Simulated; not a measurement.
# Br4Zn8N4, PBE: a self-consistent calculation at fixed positions

Program: an electronic-structure code (development build), plane waves with its own PAW datasets. The cell is disordered. It was generated, and needn't be a real material.

## Input

Lengths are in Å, energies in eV and positions fractional. Keys for the starting density, mixing and convergence are left out.

```yaml
crystal:
  lattice:
    - [6.829906, -0.130191, 0.259626]
    - [-0.657053, 7.290042, -0.574175]
    - [-0.142429, 0.547686, 6.285018]
  atoms:
    - { symbol: Br, position: [0.648091, 0.854887, 0.503894] }
    - { symbol: Br, position: [0.562932, 0.217836, 0.524822] }
    - { symbol: Br, position: [0.78599, 0.522221, 0.389039] }
    - { symbol: Br, position: [0.437312, 0.541835, 0.693148] }
    - { symbol: Zn, position: [0.555095, 0.340558, 0.060076] }
    - { symbol: Zn, position: [0.116975, 0.304659, 0.116942] }
    - { symbol: Zn, position: [0.136724, 0.679919, 0.218557] }
    - { symbol: Zn, position: [0.254598, 0.956892, 0.502156] }
    - { symbol: Zn, position: [0.975475, 0.216477, 0.541732] }
    - { symbol: Zn, position: [0.475374, 0.952722, 0.112883] }
    - { symbol: Zn, position: [0.742449, 0.722001, 0.936402] }
    - { symbol: Zn, position: [0.097566, 0.956449, 0.919207] }
    - { symbol: "N", position: [0.275391, 0.235631, 0.768092] }
    - { symbol: "N", position: [0.965871, 0.753423, 0.617625] }
    - { symbol: "N", position: [0.757225, 0.129332, 0.861315] }
    - { symbol: "N", position: [0.484933, 0.627944, 0.239676] }
kpoints:
  mp_grid: { grid: [3, 3, 3], shift: [0.5, 0.0, 0.0] }
magnetization:
  spin_polarized: false
scf:
  occupations: { method: fermi_dirac }
  lower_state_search: "off"
hamiltonian:
  pseudopotentials: { kind: paw }
  xc: pbe
basis:
  ecutwfc: 420
```

## Result

- Free energy: -39202.0176 eV per cell, -2450.1261 eV per atom (its zero depends on the PAW datasets)
- Energy extrapolated to zero smearing: -39201.8377 eV per cell
- Valence electrons: 144
- k-points at the start of the run: 14
- Spin: not polarised

Electrons near each atom are the smooth valence density's integral over a sphere (radii in Å: Br 1.40, Zn 1.40, N 1.02). The spheres may overlap, only waves up to 11 Å⁻¹ are summed, and the values aren't ionic charges.

| Atom | Electrons |
|---|---|
| Br 1 | 5.96 |
| Br 2 | 6.04 |
| Br 3 | 6.04 |
| Br 4 | 5.99 |
| Zn 5 | 10.83 |
| Zn 6 | 10.84 |
| Zn 7 | 10.89 |
| Zn 8 | 10.92 |
| Zn 9 | 10.83 |
| Zn 10 | 10.86 |
| Zn 11 | 10.81 |
| Zn 12 | 10.91 |
| N 13 | 4.35 |
| N 14 | 4.32 |
| N 15 | 4.28 |
| N 16 | 4.33 |

Long-wave Fourier components of the smooth valence density, as its integral over the cell times exp(-iG·r), in electrons:

| h k l | d, Å | Re | Im |
|---|---|---|---|
| 0 1 0 | 7.296 | 11.6 | 0.75 |
| 1 0 0 | 6.793 | -0.45 | -7.35 |
| 0 0 1 | 6.309 | 9.43 | -7.15 |
| 1 -1 0 | 5.273 | 7.47 | -10.7 |
| 0 1 1 | 4.801 | 2.54 | 13.4 |
| 0 1 -1 | 4.745 | -8.24 | -9.59 |
| 1 1 0 | 4.716 | 0.53 | -13.1 |
| 1 0 1 | 4.657 | -16.3 | 7.11 |
| 1 0 -1 | 4.589 | 1.42 | -4.53 |
| 1 -1 1 | 4.052 | 12.9 | 18.9 |
| 1 -1 -1 | 4.040 | 8.00 | -24.3 |
| 1 1 1 | 3.811 | -7.15 | 16.7 |
| 1 1 -1 | 3.745 | -4.58 | 5.22 |
| 0 2 0 | 3.648 | -15.9 | 5.85 |

This state isn't known to be the ground state.
